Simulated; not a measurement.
# Fe2C2O6, revPBE: a self-consistent calculation at fixed positions

Program: an electronic-structure code (development build), plane waves with its own PAW datasets. The cell matches entry 9016410 of the Crystallography Open Database, at 0.969 times its volume per atom.

## Input

Lengths are in Å, energies in eV and positions fractional. Keys for the starting density, mixing and convergence are left out.

```yaml
crystal:
  lattice:
    - [2.22663857, 1.28555225, 4.37081234]
    - [-2.22663857, 1.28555225, 4.37081234]
    - [0.0, -2.5711045, 4.37081234]
  atoms:
    - { symbol: Fe, position: [0.0, 0.0, 0.0] }
    - { symbol: Fe, position: [0.5, 0.5, 0.5] }
    - { symbol: C, position: [0.25, 0.25, 0.25] }
    - { symbol: C, position: [0.75, 0.75, 0.75] }
    - { symbol: O, position: [0.53, 0.97, 0.25] }
    - { symbol: O, position: [0.25, 0.53, 0.97] }
    - { symbol: O, position: [0.97, 0.25, 0.53] }
    - { symbol: O, position: [0.47, 0.03, 0.75] }
    - { symbol: O, position: [0.75, 0.47, 0.03] }
    - { symbol: O, position: [0.03, 0.75, 0.47] }
kpoints:
  mp_grid: { grid: [5, 5, 5], shift: [0.5, 0.5, 0.5] }
magnetization:
  spin_polarized: false
scf:
  occupations: { method: fermi_dirac }
  lower_state_search: "off"
hamiltonian:
  pseudopotentials: { kind: paw }
  xc: revpbe
basis:
  ecutwfc: 420
```

## Result

- Free energy: -12877.6539 eV per cell, -1287.7654 eV per atom (its zero depends on the PAW datasets)
- Energy extrapolated to zero smearing: -12877.6499 eV per cell
- Valence electrons: 76
- k-points at the start of the run: 19
- Spin: not polarised

Electrons near each atom are the smooth valence density's integral over a sphere (radii in Å: Fe 1.40, C 1.06, O 0.95). The spheres may overlap, only waves up to 11 Å⁻¹ are summed, and the values aren't ionic charges.

| Atom | Electrons |
|---|---|
| Fe 1 | 16.68 |
| Fe 2 | 16.68 |
| C 3 | 6.49 |
| C 4 | 6.49 |
| O 5 | 6.11 |
| O 6 | 6.11 |
| O 7 | 6.11 |
| O 8 | 6.11 |
| O 9 | 6.11 |
| O 10 | 6.11 |

Long-wave Fourier components of the smooth valence density, as its integral over the cell times exp(-iG·r), in electrons:

| h k l | d, Å | Re | Im |
|---|---|---|---|
| 1 1 0 | 3.324 | 13.7 | 0.00 |
| 0 1 1 | 3.324 | 13.7 | 0.00 |
| 1 0 1 | 3.324 | 13.7 | 0.00 |
| 1 2 1 | 2.498 | 28.5 | 0.00 |
| 2 1 1 | 2.498 | 28.5 | 0.00 |
| 1 1 2 | 2.498 | 28.5 | 0.00 |
| 1 0 -1 | 2.227 | 12.3 | 0.00 |
| 0 1 -1 | 2.227 | 12.3 | 0.00 |
| 1 -1 0 | 2.227 | 12.3 | 0.00 |
| 2 2 2 | 2.185 | -4.66 | 0.00 |
| 1 2 0 | 1.984 | -14.0 | 0.00 |
| 2 0 1 | 1.984 | -14.0 | 0.00 |
| 2 1 0 | 1.984 | 14.0 | 0.00 |
| 0 1 2 | 1.984 | -14.0 | 0.00 |

This state isn't known to be the ground state.
